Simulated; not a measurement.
# Se4TiHf, B3LYP: a self-consistent calculation at fixed positions

Program: an electronic-structure code (development build), plane waves with its own PAW datasets. The cell is a known structure type with other elements put in, then strained and with its atoms displaced. It was generated, and needn't be a real material.

## Input

Lengths are in Å, energies in eV and positions fractional. Keys for the starting density, mixing and convergence are left out.

```yaml
crystal:
  lattice:
    - [6.059566, -0.031683, 0.022076]
    - [-0.019057, 3.620717, 0.01464]
    - [0.022437, 0.024738, 6.150429]
  atoms:
    - { symbol: Se, position: [0.226169, 0.024757, 0.29169] }
    - { symbol: Se, position: [0.78452, 0.966756, 0.688644] }
    - { symbol: Ti, position: [0.997555, 0.022632, 0.010141] }
    - { symbol: Se, position: [0.214806, 0.492032, 0.837738] }
    - { symbol: Se, position: [0.767537, 0.483516, 0.181916] }
    - { symbol: Hf, position: [0.004143, 0.514474, 0.508664] }
kpoints:
  mp_grid: { grid: [2, 4, 2], shift: [0, 0, 0] }
magnetization:
  spin_polarized: false
scf:
  occupations: { method: fermi_dirac }
hamiltonian:
  pseudopotentials: { kind: paw }
  xc: b3lyp
basis:
  ecutwfc: 420
```

## Result

The hybrid ran on the mesh above. Its free energy and density were then corrected to a 3×5×3 mesh, by adding the change that a BLYP run showed between the two meshes.

- Free energy: -40161.1015 eV per cell, -6693.5169 eV per atom (its zero depends on the PAW datasets)
- Valence electrons: 102
- k-points at the start of the run: 12
- Spin: not polarised

Electrons near each atom are the smooth valence density's integral over a sphere (radii in Å: Se 1.40, Ti 1.40, Hf 1.40). The spheres may overlap, only waves up to 11 Å⁻¹ are summed, and the values aren't ionic charges.

| Atom | Electrons |
|---|---|
| Se 1 | 15.41 |
| Se 2 | 15.44 |
| Ti 3 | 11.38 |
| Se 4 | 15.39 |
| Se 5 | 15.30 |
| Hf 6 | 24.33 |

Long-wave Fourier components of the smooth valence density, as its integral over the cell times exp(-iG·r), in electrons:

| h k l | d, Å | Re | Im |
|---|---|---|---|
| 0 0 1 | 6.150 | -8.39 | -0.81 |
| 1 0 0 | 6.059 | 43.3 | -0.33 |
| 1 0 1 | 4.332 | -12.9 | 0.33 |
| 1 0 -1 | 4.301 | -9.65 | -4.50 |
| 0 1 0 | 3.620 | -11.4 | -0.66 |
| 0 1 1 | 3.131 | 2.96 | -5.29 |
| 1 -1 0 | 3.123 | -6.67 | -0.38 |
| 0 1 -1 | 3.109 | 12.1 | -2.52 |
| 1 1 0 | 3.094 | -13.3 | 0.69 |
| 0 0 2 | 3.075 | -5.15 | -3.54 |
| 2 0 0 | 3.030 | -16.3 | -1.62 |
| 1 -1 -1 | 2.788 | 55.1 | 2.16 |
| 1 -1 1 | 2.781 | -17.4 | 2.45 |
| 1 1 1 | 2.776 | -16.4 | -6.62 |

This state isn't known to be the ground state.
